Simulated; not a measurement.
# Ru2LiO6Ag3, a composed functional: a self-consistent calculation at fixed positions

Program: an electronic-structure code (development build), plane waves with its own PAW datasets. The cell is strained, with displaced atoms. It was generated, and needn't be a real material.

## Input

Lengths are in Å, energies in eV and positions fractional. Keys for the starting density, mixing and convergence are left out.

```yaml
crystal:
  lattice:
    - [2.709768, 4.668318, 0.041803]
    - [2.693111, -4.658684, -0.011638]
    - [1.791486, -0.0339, -6.464832]
  atoms:
    - { symbol: Ru, position: [0.354782, 0.686101, 0.985726] }
    - { symbol: Ru, position: [0.687602, 0.346075, 0.976752] }
    - { symbol: Li, position: [0.022891, 0.986479, 0.027441] }
    - { symbol: O, position: [0.385619, 0.403462, 0.839596] }
    - { symbol: O, position: [0.570153, 0.590743, 0.173774] }
    - { symbol: O, position: [0.726387, 0.111249, 0.836099] }
    - { symbol: O, position: [0.906648, 0.266592, 0.172823] }
    - { symbol: O, position: [0.3007, 0.933442, 0.165614] }
    - { symbol: O, position: [0.071986, 0.732341, 0.847669] }
    - { symbol: Ag, position: [0.81476, 0.183859, 0.495386] }
    - { symbol: Ag, position: [0.177653, 0.836426, 0.530978] }
    - { symbol: Ag, position: [0.480717, 0.501682, 0.49065] }
kpoints:
  mp_grid: { grid: [4, 4, 3], shift: [0.5, 0.5, 0.0] }
magnetization:
  spin_polarized: false
scf:
  occupations: { method: fermi_dirac }
  lower_state_search: "off"
hamiltonian:
  pseudopotentials: { kind: paw }
  xc: { exchange: r2scan, correlation: pbesol }
basis:
  ecutwfc: 500
```

## Result

- Free energy: -38252.4100 eV per cell, -3187.7008 eV per atom (its zero depends on the PAW datasets)
- Energy extrapolated to zero smearing: -38252.2464 eV per cell
- Valence electrons: 128
- k-points at the start of the run: 24
- Spin: not polarised

Electrons near each atom are the smooth valence density's integral over a sphere (radii in Å: Ru 1.40, Li 1.40, O 0.95, Ag 1.40). The spheres may overlap, only waves up to 11 Å⁻¹ are summed, and the values aren't ionic charges.

| Atom | Electrons |
|---|---|
| Ru 1 | 15.34 |
| Ru 2 | 15.63 |
| Li 3 | 3.20 |
| O 4 | 5.67 |
| O 5 | 5.67 |
| O 6 | 5.77 |
| O 7 | 5.63 |
| O 8 | 5.63 |
| O 9 | 5.74 |
| Ag 10 | 18.00 |
| Ag 11 | 17.99 |
| Ag 12 | 18.01 |

Long-wave Fourier components of the smooth valence density, as the integral over the cell of the density times exp(-iG·r), in electrons:

| h k l | d, Å | Re | Im |
|---|---|---|---|
| 0 0 1 | 6.474 | -3.41 | 3.89 |
| 1 -1 0 | 4.663 | -17.6 | 0.72 |
| 1 0 0 | 4.564 | -14.6 | -0.78 |
| 0 1 0 | 4.539 | -11.9 | -0.76 |
| 0 1 1 | 4.207 | -9.79 | 2.00 |
| 1 0 1 | 4.198 | -5.09 | 3.73 |
| 1 -1 -1 | 3.805 | -12.1 | 2.78 |
| 1 -1 1 | 3.764 | -3.80 | -4.43 |
| 1 0 -1 | 3.391 | -9.27 | -0.21 |
| 0 1 -1 | 3.366 | -5.70 | 1.80 |
| 0 0 2 | 3.237 | 46.7 | 2.21 |
| 0 1 2 | 2.985 | -1.81 | -6.39 |
| 1 0 2 | 2.972 | -13.9 | -4.59 |
| 2 -1 0 | 2.678 | -33.5 | -11.5 |

This state isn't known to be the ground state.
